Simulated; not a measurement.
# HfF6Rb2, PBE with spin-orbit coupling: a self-consistent calculation at fixed positions

Program: an electronic-structure code (development build), plane waves with its own PAW datasets. The cell is strained, with displaced atoms. It was generated, and needn't be a real material.

## Input

Lengths are in Å, energies in eV and positions fractional. Keys for the starting density, mixing and convergence are left out.

```yaml
crystal:
  lattice:
    - [6.141442, -0.002539, 0.108174]
    - [-3.07292, 5.613264, -0.201469]
    - [0.084913, -0.133587, 4.917638]
  atoms:
    - { symbol: Hf, position: [0.019713, 0.998681, 0.99476] }
    - { symbol: F, position: [0.131694, 0.808638, 0.206318] }
    - { symbol: F, position: [0.168629, 0.318983, 0.193979] }
    - { symbol: F, position: [0.675752, 0.862452, 0.214043] }
    - { symbol: F, position: [0.824885, 0.181538, 0.790879] }
    - { symbol: F, position: [0.341043, 0.147107, 0.769617] }
    - { symbol: F, position: [0.827387, 0.68056, 0.771023] }
    - { symbol: Rb, position: [0.318755, 0.661247, 0.677871] }
    - { symbol: Rb, position: [0.667359, 0.351104, 0.320649] }
kpoints:
  mp_grid: { grid: [4, 3, 4], shift: [0.0, 0.0, 0.5] }
magnetization:
  noncollinear: true
  spin_orbit: true
scf:
  occupations: { method: fermi_dirac }
hamiltonian:
  pseudopotentials: { kind: paw_fr }
  xc: pbe
basis:
  ecutwfc: 420
```

## Result

- Free energy: -27139.2290 eV per cell, -3015.4699 eV per atom (its zero depends on the PAW datasets)
- Energy extrapolated to zero smearing: -27139.2290 eV per cell
- Valence electrons: 86
- k-points at the start of the run: 24
- Spin: spinor wavefunctions, with every site's spin moment under 0.01 μB

Electrons near each atom are the smooth valence density's integral over a sphere (radii in Å: Hf 1.40, F 0.96, Rb 1.40). The spheres may overlap, only waves up to 11 Å⁻¹ are summed, and the values aren't ionic charges.

| Atom | Electrons |
|---|---|
| Hf 1 | 24.12 |
| F 2 | 6.71 |
| F 3 | 6.73 |
| F 4 | 6.69 |
| F 5 | 6.66 |
| F 6 | 6.71 |
| F 7 | 6.71 |
| Rb 8 | 7.44 |
| Rb 9 | 7.45 |

Long-wave Fourier components of the smooth valence density, as its integral over the cell times exp(-iG·r), in electrons:

| h k l | d, Å | Re | Im |
|---|---|---|---|
| 0 1 0 | 5.606 | 22.5 | 0.35 |
| 1 0 0 | 5.386 | 23.0 | -1.38 |
| 1 -1 0 | 5.383 | 21.1 | -4.11 |
| 0 0 1 | 4.910 | 24.7 | 1.22 |
| 0 1 -1 | 3.795 | 21.9 | -1.54 |
| 1 -1 1 | 3.734 | 24.6 | -2.14 |
| 1 0 1 | 3.638 | 22.2 | -3.40 |
| 1 0 -1 | 3.620 | 24.2 | -1.79 |
| 0 1 1 | 3.600 | 24.6 | 0.34 |
| 1 -1 -1 | 3.530 | 18.9 | 0.01 |
| 1 1 0 | 3.193 | 15.1 | 0.61 |
| 1 -2 0 | 3.191 | 15.1 | -2.30 |
| 2 -1 0 | 3.069 | 14.6 | -4.95 |
| 0 2 0 | 2.803 | -2.88 | 0.17 |

This state isn't known to be the ground state.
